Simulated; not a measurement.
# Zn2CaSb2, PBE: a self-consistent calculation at fixed positions

Program: an electronic-structure code (development build), plane waves with its own PAW datasets. The cell is a slab in vacuum. It was generated, and needn't be a real material.

## Input

Lengths are in Å, energies in eV and positions fractional. Keys for the starting density, mixing and convergence are left out.

```yaml
crystal:
  lattice:
    - [7.132028, 0.0, 0.0]
    - [0.107065, 4.357813, 0.0]
    - [0.0, 0.0, 11.560711]
  atoms:
    - { symbol: Zn, position: [0.663573, 0.950876, 0.180548] }
    - { symbol: Zn, position: [0.359652, 0.482528, 0.063001] }
    - { symbol: Ca, position: [0.021145, 0.445363, 0.274856] }
    - { symbol: Sb, position: [0.276027, 0.909973, 0.162285] }
    - { symbol: Sb, position: [0.742196, 0.424949, 0.062016] }
kpoints:
  mp_grid: { grid: [3, 4, 1], shift: [0.5, 0.5, 0.0] }
magnetization:
  spin_polarized: false
scf:
  occupations: { method: fermi_dirac }
  lower_state_search: "off"
hamiltonian:
  pseudopotentials: { kind: paw }
  xc: pbe
basis:
  ecutwfc: 420
```

## Result

- Free energy: -21422.7501 eV per cell, -4284.5500 eV per atom (its zero depends on the PAW datasets)
- Energy extrapolated to zero smearing: -21422.7266 eV per cell
- Valence electrons: 64
- k-points at the start of the run: 6
- Spin: not polarised

Electrons near each atom are the smooth valence density's integral over a sphere (radii in Å: Zn 1.40, Ca 1.40, Sb 1.40). The spheres may overlap, only waves up to 11 Å⁻¹ are summed, and the values aren't ionic charges.

| Atom | Electrons |
|---|---|
| Zn 1 | 11.17 |
| Zn 2 | 11.33 |
| Ca 3 | 8.37 |
| Sb 4 | 13.31 |
| Sb 5 | 13.13 |

Long-wave Fourier components of the smooth valence density, as its integral over the cell times exp(-iG·r), in electrons:

| h k l | d, Å | Re | Im |
|---|---|---|---|
| 0 0 1 | 11.561 | 35.3 | -42.1 |
| 1 0 0 | 7.130 | -7.17 | -0.03 |
| 1 0 1 | 6.069 | -13.4 | 3.45 |
| 1 0 -1 | 6.069 | -9.49 | -0.01 |
| 0 0 2 | 5.780 | -4.02 | -33.9 |
| 1 0 2 | 4.490 | -8.27 | 16.0 |
| 1 0 -2 | 4.490 | -6.91 | -9.18 |
| 0 1 0 | 4.358 | -7.45 | 0.55 |
| 0 1 1 | 4.078 | -5.06 | -3.42 |
| 0 1 -1 | 4.078 | -11.3 | 1.54 |
| 0 0 3 | 3.854 | -9.24 | -10.8 |
| 1 1 0 | 3.760 | 1.18 | -6.20 |
| 1 -1 0 | 3.678 | -12.4 | 1.17 |
| 1 1 1 | 3.575 | 5.15 | 1.78 |

This state isn't known to be the ground state.
